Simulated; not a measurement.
# Te8H4Ga4, a composed functional: a self-consistent calculation at fixed positions

Program: an electronic-structure code (development build), plane waves with its own PAW datasets. The cell is disordered. It was generated, and needn't be a real material.

## Input

Lengths are in Å, energies in eV and positions fractional. Keys for the starting density, mixing and convergence are left out.

```yaml
crystal:
  lattice:
    - [6.055298, 1.048925, -1.68592]
    - [0.136778, 6.932142, -0.541395]
    - [0.604602, 0.159691, 7.179028]
  atoms:
    - { symbol: Te, position: [0.422464, 0.971399, 0.903036] }
    - { symbol: Te, position: [0.812217, 0.445368, 0.360582] }
    - { symbol: Te, position: [0.423207, 0.375515, 0.068288] }
    - { symbol: Te, position: [0.962768, 0.684759, 0.100866] }
    - { symbol: H, position: [0.165634, 0.196385, 0.261561] }
    - { symbol: H, position: [0.100828, 0.91221, 0.963072] }
    - { symbol: H, position: [0.111337, 0.380442, 0.589395] }
    - { symbol: H, position: [0.768744, 0.13257, 0.351364] }
    - { symbol: Ga, position: [0.832704, 0.104469, 0.066755] }
    - { symbol: Ga, position: [0.547471, 0.936385, 0.304546] }
    - { symbol: Ga, position: [0.711724, 0.774307, 0.657239] }
    - { symbol: Ga, position: [0.439586, 0.236118, 0.564904] }
    - { symbol: Te, position: [0.07857, 0.035864, 0.557636] }
    - { symbol: Te, position: [0.35566, 0.627296, 0.409249] }
    - { symbol: Te, position: [0.824567, 0.367094, 0.768339] }
    - { symbol: Te, position: [0.177009, 0.651497, 0.762988] }
kpoints:
  mp_grid: { grid: [3, 3, 3], shift: [0.5, 0.0, 0.5] }
magnetization:
  spin_polarized: false
scf:
  occupations: { method: fermi_dirac }
  lower_state_search: "off"
hamiltonian:
  pseudopotentials: { kind: paw }
  xc: { exchange: r2scan, correlation: pbe }
basis:
  ecutwfc: 500
```

## Result

- Free energy: -71167.3753 eV per cell, -4447.9610 eV per atom (its zero depends on the PAW datasets)
- Energy extrapolated to zero smearing: -71167.2725 eV per cell
- Valence electrons: 184
- k-points at the start of the run: 14
- Spin: not polarised

Electrons near each atom are the smooth valence density's integral over a sphere (radii in Å: Te 1.40, H 0.66, Ga 1.40). The spheres may overlap, only waves up to 11 Å⁻¹ are summed, and the values aren't ionic charges.

| Atom | Electrons |
|---|---|
| Te 1 | 14.08 |
| Te 2 | 14.09 |
| Te 3 | 14.09 |
| Te 4 | 14.07 |
| H 5 | 0.52 |
| H 6 | 0.58 |
| H 7 | 0.58 |
| H 8 | 0.58 |
| Ga 9 | 11.81 |
| Ga 10 | 11.79 |
| Ga 11 | 11.85 |
| Ga 12 | 11.77 |
| Te 13 | 14.05 |
| Te 14 | 14.13 |
| Te 15 | 14.08 |
| Te 16 | 14.07 |

Long-wave Fourier components of the smooth valence density, as its integral over the cell times exp(-iG·r), in electrons:

| h k l | d, Å | Re | Im |
|---|---|---|---|
| 0 0 1 | 7.087 | -6.65 | 6.14 |
| 0 1 0 | 6.808 | -4.56 | 4.27 |
| 1 0 0 | 6.145 | -6.73 | 5.24 |
| 1 0 -1 | 5.100 | -4.46 | -4.14 |
| 1 1 0 | 5.088 | 1.80 | 5.72 |
| 0 1 -1 | 4.954 | 4.52 | -5.78 |
| 0 1 1 | 4.867 | 2.51 | 2.50 |
| 1 1 -1 | 4.479 | -11.0 | 22.0 |
| 1 0 1 | 4.290 | 12.1 | 11.6 |
| 1 -1 0 | 4.171 | -19.3 | -8.13 |
| 1 1 1 | 3.857 | 3.77 | 19.2 |
| 1 -1 -1 | 3.775 | -19.6 | 0.16 |
| 0 0 2 | 3.544 | 5.35 | -7.80 |
| 1 -1 1 | 3.438 | -5.02 | -7.03 |

This state isn't known to be the ground state.
